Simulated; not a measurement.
# Au2F12CaCl, a composed functional: a self-consistent calculation at fixed positions

Program: an electronic-structure code (development build), plane waves with its own PAW datasets. The cell is a crystal's, with a point defect. It was generated, and needn't be a real material.

## Input

Lengths are in Å, energies in eV and positions fractional. Keys for the starting density, mixing and convergence are left out.

```yaml
crystal:
  lattice:
    - [4.90017, -0.029159, 0.052026]
    - [-0.029159, 5.230495, 0.009109]
    - [0.087362, 0.015296, 8.744209]
  atoms:
    - { symbol: Au, position: [0.966208, 0.487912, 0.281602] }
    - { symbol: Au, position: [0.512823, 0.010129, 0.713087] }
    - { symbol: F, position: [0.270615, 0.759263, 0.285898] }
    - { symbol: F, position: [0.758413, 0.755963, 0.726004] }
    - { symbol: F, position: [0.740173, 0.25501, 0.276342] }
    - { symbol: F, position: [0.250402, 0.264067, 0.708395] }
    - { symbol: F, position: [0.021684, 0.494423, 0.041824] }
    - { symbol: F, position: [0.46962, 0.005496, 0.949296] }
    - { symbol: F, position: [0.984172, 0.49863, 0.505324] }
    - { symbol: F, position: [0.530177, 0.98848, 0.503853] }
    - { symbol: Ca, position: [0.007034, 0.013538, 0.000658] }
    - { symbol: F, position: [0.258473, 0.243484, 0.27398] }
    - { symbol: F, position: [0.223976, 0.745215, 0.729559] }
    - { symbol: F, position: [0.730703, 0.767231, 0.270165] }
    - { symbol: F, position: [0.746506, 0.243744, 0.729212] }
    - { symbol: Cl, position: [0.425757, 0.489124, 0.909125] }
kpoints:
  mp_grid: { grid: [4, 4, 2], shift: [0.5, 0.5, 0.5] }
magnetization:
  spin_polarized: false
scf:
  occupations: { method: fermi_dirac, width: 0.1096 }
  lower_state_search: "off"
hamiltonian:
  pseudopotentials: { kind: paw }
  xc:
    exchange: { pbe: { weight: 1.0, kappa: 0.611, mu: 0.1105 } }
    correlation: pbe
basis:
  ecutwfc: 420
```

## Result

- Free energy: -38320.9426 eV per cell, -2395.0589 eV per atom (its zero depends on the PAW datasets)
- Energy extrapolated to zero smearing: -38320.8275 eV per cell
- Valence electrons: 139
- k-points at the start of the run: 16
- Spin: not polarised

Electrons near each atom are the smooth valence density's integral over a sphere (radii in Å: Au 1.40, F 0.96, Ca 1.40, Cl 1.28). The spheres may overlap, only waves up to 11 Å⁻¹ are summed, and the values aren't ionic charges.

| Atom | Electrons |
|---|---|
| Au 1 | 19.24 |
| Au 2 | 19.63 |
| F 3 | 6.61 |
| F 4 | 6.73 |
| F 5 | 6.98 |
| F 6 | 6.70 |
| F 7 | 6.62 |
| F 8 | 6.66 |
| F 9 | 6.58 |
| F 10 | 6.65 |
| Ca 11 | 8.19 |
| F 12 | 6.64 |
| F 13 | 6.63 |
| F 14 | 6.67 |
| F 15 | 6.91 |
| Cl 16 | 6.03 |

Long-wave Fourier components of the smooth valence density, as its integral over the cell times exp(-iG·r), in electrons:

| h k l | d, Å | Re | Im |
|---|---|---|---|
| 0 0 1 | 8.743 | -2.98 | 3.89 |
| 0 1 0 | 5.230 | 2.80 | -3.11 |
| 1 0 0 | 4.899 | 1.34 | 1.30 |
| 0 1 1 | 4.496 | 1.94 | 27.1 |
| 0 1 -1 | 4.481 | 2.37 | -28.7 |
| 0 0 2 | 4.371 | -41.1 | 3.55 |
| 1 0 1 | 4.312 | 6.83 | -35.7 |
| 1 0 -1 | 4.237 | 0.98 | 24.3 |
| 1 -1 0 | 3.596 | -38.5 | 1.36 |
| 1 1 0 | 3.555 | -38.5 | 0.78 |
| 0 1 2 | 3.360 | 2.24 | -6.43 |
| 0 1 -2 | 3.348 | 4.71 | 7.58 |
| 1 -1 1 | 3.341 | 13.3 | 1.66 |
| 1 1 1 | 3.313 | 5.41 | 1.75 |

This state isn't known to be the ground state.
